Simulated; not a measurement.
# GaFe2O, PBE: a self-consistent calculation at fixed positions

Program: an electronic-structure code (development build), plane waves with its own PAW datasets. The cell is a known structure type with other elements put in, then strained and with its atoms displaced. It was generated, and needn't be a real material.

## Input

Lengths are in Å, energies in eV and positions fractional. Keys for the starting density, mixing and convergence are left out.

```yaml
crystal:
  lattice:
    - [0.031004, 2.876785, 2.896926]
    - [2.825956, -0.00514, 2.93307]
    - [2.761291, 2.848264, 0.059525]
  atoms:
    - { symbol: Ga, position: [0.549724, 0.463704, 0.541985] }
    - { symbol: Fe, position: [0.22575, 0.274903, 0.27413] }
    - { symbol: Fe, position: [0.712262, 0.682656, 0.829466] }
    - { symbol: O, position: [0.161763, 0.004309, 0.880432] }
kpoints:
  mp_grid: { grid: [6, 5, 6], shift: [0.5, 0.0, 0.5] }
magnetization:
  spin_polarized: false
scf:
  occupations: { method: fermi_dirac }
  lower_state_search: "off"
hamiltonian:
  pseudopotentials: { kind: paw }
  xc: pbe
basis:
  ecutwfc: 420
```

## Result

- Free energy: -13307.2279 eV per cell, -3326.8070 eV per atom (its zero depends on the PAW datasets)
- Energy extrapolated to zero smearing: -13307.1144 eV per cell
- Valence electrons: 51
- k-points at the start of the run: 90
- Spin: not polarised

Electrons near each atom are the smooth valence density's integral over a sphere (radii in Å: Ga 1.40, Fe 1.40, O 0.95). The spheres may overlap, only waves up to 11 Å⁻¹ are summed, and the values aren't ionic charges.

| Atom | Electrons |
|---|---|
| Ga 1 | 12.69 |
| Fe 2 | 15.89 |
| Fe 3 | 16.09 |
| O 4 | 5.53 |

Long-wave Fourier components of the smooth valence density, as its integral over the cell times exp(-iG·r), in electrons:

| h k l | d, Å | Re | Im |
|---|---|---|---|
| 0 1 0 | 3.323 | -11.6 | -3.19 |
| 1 1 1 | 3.313 | -0.74 | 2.01 |
| 1 0 0 | 3.265 | -7.59 | -1.05 |
| 0 0 1 | 3.222 | -1.84 | 4.14 |
| 1 1 0 | 2.884 | -8.91 | -11.2 |
| 1 0 1 | 2.865 | -10.4 | -3.10 |
| 0 1 1 | 2.777 | -9.46 | 6.58 |
| 2 1 1 | 2.041 | 22.8 | -3.89 |
| 1 2 1 | 2.035 | 25.1 | 0.28 |
| 0 1 -1 | 2.024 | 22.0 | 7.92 |
| 1 -1 0 | 2.006 | 24.0 | -5.07 |
| 1 1 2 | 1.982 | 23.9 | -7.92 |
| 1 0 -1 | 1.967 | 20.2 | 4.94 |
| 2 2 1 | 1.751 | -11.5 | -2.00 |

This state isn't known to be the ground state.
